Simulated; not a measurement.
# Sb2S2I2, B3LYP: a self-consistent calculation at fixed positions

Program: an electronic-structure code (development build), plane waves with its own PAW datasets. The cell is a known structure type with other elements put in, at an estimated volume. It was generated, and needn't be a real material.

## Input

Lengths are in Å, energies in eV and positions fractional. Keys for the starting density, mixing and convergence are left out.

```yaml
crystal:
  lattice:
    - [7.308411, 0.0, 0.0]
    - [0.394982, 5.75897, 3.795585]
    - [-1.137447, -0.980621, 3.795585]
  atoms:
    - { symbol: Sb, position: [0.75337, 0.51507, 0.61913] }
    - { symbol: Sb, position: [0.24663, 0.48493, 0.38087] }
    - { symbol: S, position: [0.09445, 0.25352, 0.92048] }
    - { symbol: S, position: [0.90555, 0.74648, 0.07952] }
    - { symbol: I, position: [0.63647, 0.20036, 0.21804] }
    - { symbol: I, position: [0.36353, 0.79964, 0.78196] }
kpoints:
  mp_grid: { grid: [2, 2, 3], shift: [0, 0, 0] }
magnetization:
  spin_polarized: false
scf:
  occupations: { method: fermi_dirac }
hamiltonian:
  pseudopotentials: { kind: paw }
  xc: b3lyp
basis:
  ecutwfc: 420
```

## Result

The hybrid ran on the mesh above. Its free energy and density were then corrected to a 3×3×5 mesh, by adding the change that a BLYP run showed between the two meshes.

- Free energy: -29869.6413 eV per cell, -4978.2736 eV per atom (its zero depends on the PAW datasets)
- Valence electrons: 76
- k-points at the start of the run: 8
- Spin: not polarised

Electrons near each atom are the smooth valence density's integral over a sphere (radii in Å: Sb 1.40, S 1.32, I 1.40). The spheres may overlap, only waves up to 11 Å⁻¹ are summed, and the values aren't ionic charges.

| Atom | Electrons |
|---|---|
| Sb 1 | 12.75 |
| Sb 2 | 12.75 |
| S 3 | 5.12 |
| S 4 | 5.12 |
| I 5 | 15.11 |
| I 6 | 15.11 |

Long-wave Fourier components of the smooth valence density, as the integral over the cell of the density times exp(-iG·r), in electrons:

| h k l | d, Å | Re | Im |
|---|---|---|---|
| 1 0 0 | 6.938 | -10.7 | 0.00 |
| 0 1 0 | 6.525 | -16.7 | 0.00 |
| 1 1 0 | 5.160 | 6.54 | 0.00 |
| 1 -1 0 | 4.429 | -17.9 | 0.00 |
| 1 0 -1 | 3.796 | -4.00 | 0.00 |
| 0 1 1 | 3.796 | -4.00 | 0.00 |
| 0 0 1 | 3.709 | -3.99 | 0.00 |
| 1 -1 -1 | 3.706 | -4.00 | 0.00 |
| 2 0 0 | 3.469 | -20.2 | 0.00 |
| 2 1 0 | 3.276 | -8.54 | 0.00 |
| 0 2 0 | 3.263 | -5.19 | 0.00 |
| 1 2 0 | 3.142 | 19.9 | 0.00 |
| 1 1 1 | 3.049 | 32.2 | 0.00 |
| 2 0 -1 | 3.048 | 32.2 | 0.00 |

This state isn't known to be the ground state.
